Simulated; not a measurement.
# O8Au6Tl2, a composed functional: a self-consistent calculation at fixed positions

Program: an electronic-structure code (development build), plane waves with its own PAW datasets. The cell is a known structure type with other elements put in, at an estimated volume. It was generated, and needn't be a real material.

## Input

Lengths are in Å, energies in eV and positions fractional. Keys for the starting density, mixing and convergence are left out.

```yaml
crystal:
  lattice:
    - [6.242182, 0.0, 0.0]
    - [0.0, 6.242182, 0.0]
    - [0.0, 0.0, 6.242182]
  atoms:
    - { symbol: O, position: [0.35, 0.35, 0.35] }
    - { symbol: O, position: [0.85, 0.15, 0.15] }
    - { symbol: O, position: [0.65, 0.65, 0.35] }
    - { symbol: O, position: [0.15, 0.85, 0.15] }
    - { symbol: O, position: [0.35, 0.65, 0.65] }
    - { symbol: O, position: [0.85, 0.85, 0.85] }
    - { symbol: O, position: [0.65, 0.35, 0.65] }
    - { symbol: O, position: [0.15, 0.15, 0.85] }
    - { symbol: Au, position: [0.5, 0.25, 0.0] }
    - { symbol: Au, position: [0.75, 0.0, 0.5] }
    - { symbol: Au, position: [0.5, 0.75, 0.0] }
    - { symbol: Au, position: [0.25, 0.0, 0.5] }
    - { symbol: Au, position: [0.0, 0.5, 0.25] }
    - { symbol: Au, position: [0.0, 0.5, 0.75] }
    - { symbol: Tl, position: [0.0, 0.0, 0.0] }
    - { symbol: Tl, position: [0.5, 0.5, 0.5] }
kpoints:
  mp_grid: { grid: [3, 3, 3], shift: [0.0, 0.0, 0.0] }
magnetization:
  spin_polarized: false
scf:
  occupations: { method: fermi_dirac, width: 0.0282 }
  lower_state_search: "off"
hamiltonian:
  pseudopotentials: { kind: paw }
  xc: { exchange: r2scan, correlation: pbe }
basis:
  ecutwfc: 500
```

## Result

- Free energy: -106373.9095 eV per cell, -6648.3693 eV per atom (its zero depends on the PAW datasets)
- Energy extrapolated to zero smearing: -106373.8951 eV per cell
- Valence electrons: 188
- k-points at the start of the run: 4
- Spin: not polarised

Electrons near each atom are the smooth valence density's integral over a sphere (radii in Å: O 0.95, Au 1.40, Tl 1.40). The spheres may overlap, only waves up to 11 Å⁻¹ are summed, and the values aren't ionic charges.

| Atom | Electrons |
|---|---|
| O 1 | 5.93 |
| O 2 | 5.93 |
| O 3 | 5.93 |
| O 4 | 5.93 |
| O 5 | 5.93 |
| O 6 | 5.93 |
| O 7 | 5.93 |
| O 8 | 5.93 |
| Au 9 | 17.56 |
| Au 10 | 17.56 |
| Au 11 | 17.56 |
| Au 12 | 17.56 |
| Au 13 | 17.56 |
| Au 14 | 17.56 |
| Tl 15 | 15.54 |
| Tl 16 | 15.54 |

Long-wave Fourier components of the smooth valence density, as its integral over the cell times exp(-iG·r), in electrons:

| h k l | d, Å | Re | Im |
|---|---|---|---|
| 0 1 1 | 4.414 | 2.93 | 0.00 |
| 0 1 -1 | 4.414 | 2.93 | 0.00 |
| 1 0 1 | 4.414 | 2.93 | 0.00 |
| 1 0 -1 | 4.414 | 2.93 | 0.00 |
| 1 1 0 | 4.414 | 2.93 | 0.00 |
| 1 -1 0 | 4.414 | 2.93 | 0.00 |
| 0 0 2 | 3.121 | 27.2 | 0.00 |
| 0 2 0 | 3.121 | 27.2 | 0.00 |
| 2 0 0 | 3.121 | 27.2 | 0.00 |
| 0 1 2 | 2.792 | 44.0 | 0.00 |
| 0 1 -2 | 2.792 | 44.0 | 0.00 |
| 0 2 1 | 2.792 | -44.0 | 0.00 |
| 0 2 -1 | 2.792 | -44.0 | 0.00 |
| 1 0 2 | 2.792 | -44.0 | 0.00 |

This state isn't known to be the ground state.
